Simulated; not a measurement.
# LaZn2, PBE: a self-consistent calculation at fixed positions

Program: an electronic-structure code (development build), plane waves with its own PAW datasets. The cell is a known structure type with other elements put in, at an estimated volume. It was generated, and needn't be a real material.

## Input

Lengths are in Å, energies in eV and positions fractional. Keys for the starting density, mixing and convergence are left out.

```yaml
crystal:
  lattice:
    - [1.835123, 3.178522, 0.0]
    - [-1.835123, 3.178522, 0.0]
    - [0.0, -2.119015, 6.063007]
  atoms:
    - { symbol: La, position: [0.0, 0.0, 0.0] }
    - { symbol: Zn, position: [0.25793, 0.25793, 0.77379] }
    - { symbol: Zn, position: [0.74207, 0.74207, 0.22621] }
kpoints:
  mp_grid: { grid: [6, 6, 3], shift: [0.5, 0.5, 0.0] }
magnetization:
  spin_polarized: false
scf:
  occupations: { method: fermi_dirac }
  lower_state_search: "off"
hamiltonian:
  pseudopotentials: { kind: paw }
  xc: pbe
basis:
  ecutwfc: 420
```

## Result

- Free energy: -12883.1227 eV per cell, -4294.3742 eV per atom (its zero depends on the PAW datasets)
- Energy extrapolated to zero smearing: -12883.0835 eV per cell
- Valence electrons: 35
- k-points at the start of the run: 33
- Spin: not polarised

Electrons near each atom are the smooth valence density's integral over a sphere (radii in Å: La 1.40, Zn 1.40). The spheres may overlap, only waves up to 11 Å⁻¹ are summed, and the values aren't ionic charges.

| Atom | Electrons |
|---|---|
| La 1 | 8.85 |
| Zn 2 | 11.52 |
| Zn 3 | 11.52 |

Long-wave Fourier components of the smooth valence density, as its integral over the cell times exp(-iG·r), in electrons:

| h k l | d, Å | Re | Im |
|---|---|---|---|
| 0 0 1 | 6.063 | 11.6 | 0.00 |
| 0 1 0 | 3.131 | 3.29 | 0.00 |
| 1 0 0 | 3.131 | 3.29 | 0.00 |
| 1 1 -1 | 3.131 | 3.30 | 0.00 |
| 0 0 2 | 3.031 | -11.9 | 0.00 |
| 0 1 -1 | 3.001 | -12.7 | 0.00 |
| 1 0 -1 | 3.001 | -12.7 | 0.00 |
| 1 1 0 | 3.001 | -12.7 | 0.00 |
| 0 1 1 | 2.605 | 18.2 | 0.00 |
| 1 1 -2 | 2.605 | 18.2 | 0.00 |
| 1 0 1 | 2.605 | 18.2 | 0.00 |
| 0 1 -2 | 2.394 | -1.22 | 0.00 |
| 1 1 1 | 2.394 | -1.22 | 0.00 |
| 1 0 -2 | 2.394 | -1.22 | 0.00 |

This state isn't known to be the ground state.
